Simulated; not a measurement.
# F6FeNb, PBE: a self-consistent calculation at fixed positions

Program: an electronic-structure code (development build), plane waves with its own PAW datasets. The cell is disordered. It was generated, and needn't be a real material.

## Input

Lengths are in Å, energies in eV and positions fractional. Keys for the starting density, mixing and convergence are left out.

```yaml
crystal:
  lattice:
    - [4.469942, -0.158634, -0.176181]
    - [0.504919, 5.678249, 0.664213]
    - [-0.047716, 0.221302, 5.087749]
  atoms:
    - { symbol: F, position: [0.465449, 0.299566, 0.02507] }
    - { symbol: F, position: [0.573076, 0.934266, 0.540108] }
    - { symbol: F, position: [0.732795, 0.175122, 0.757631] }
    - { symbol: F, position: [0.225012, 0.913552, 0.27336] }
    - { symbol: F, position: [0.022924, 0.940987, 0.624073] }
    - { symbol: F, position: [0.886868, 0.159907, 0.142637] }
    - { symbol: Fe, position: [0.66665, 0.730395, 0.038064] }
    - { symbol: Nb, position: [0.20268, 0.422835, 0.49179] }
kpoints:
  mp_grid: { grid: [4, 3, 4], shift: [0.0, 0.5, 0.5] }
magnetization:
  spin_polarized: false
scf:
  occupations: { method: methfessel_paxton, width: 0.0742 }
  lower_state_search: "off"
hamiltonian:
  pseudopotentials: { kind: paw }
  xc: pbe
basis:
  ecutwfc: 420
```

## Result

- Free energy: -13861.6925 eV per cell, -1732.7116 eV per atom (its zero depends on the PAW datasets)
- Energy extrapolated to zero smearing: -13861.6917 eV per cell
- Valence electrons: 71
- k-points at the start of the run: 24
- Spin: not polarised

Electrons near each atom are the smooth valence density's integral over a sphere (radii in Å: F 0.96, Fe 1.40, Nb 1.40). The spheres may overlap, only waves up to 11 Å⁻¹ are summed, and the values aren't ionic charges.

| Atom | Electrons |
|---|---|
| F 1 | 6.50 |
| F 2 | 6.48 |
| F 3 | 6.51 |
| F 4 | 6.47 |
| F 5 | 6.50 |
| F 6 | 6.48 |
| Fe 7 | 14.54 |
| Nb 8 | 10.43 |

Long-wave Fourier components of the smooth valence density, as its integral over the cell times exp(-iG·r), in electrons:

| h k l | d, Å | Re | Im |
|---|---|---|---|
| 0 1 0 | 5.658 | 11.6 | 0.04 |
| 0 0 1 | 5.020 | 2.71 | -3.73 |
| 1 0 0 | 4.463 | -4.48 | 7.57 |
| 0 1 1 | 4.096 | 0.32 | 4.29 |
| 1 1 0 | 3.606 | -0.49 | 2.46 |
| 0 1 -1 | 3.487 | -8.28 | 0.62 |
| 1 0 -1 | 3.437 | -3.60 | 17.5 |
| 1 -1 0 | 3.411 | 8.30 | 10.9 |
| 1 0 1 | 3.243 | -16.1 | 16.8 |
| 1 -1 -1 | 3.028 | 12.4 | -1.91 |
| 1 1 1 | 3.008 | -8.86 | -5.63 |
| 1 1 -1 | 2.855 | 10.0 | -8.84 |
| 0 2 0 | 2.829 | -6.91 | 8.63 |
| 0 2 1 | 2.654 | -23.5 | -11.4 |

This state isn't known to be the ground state.
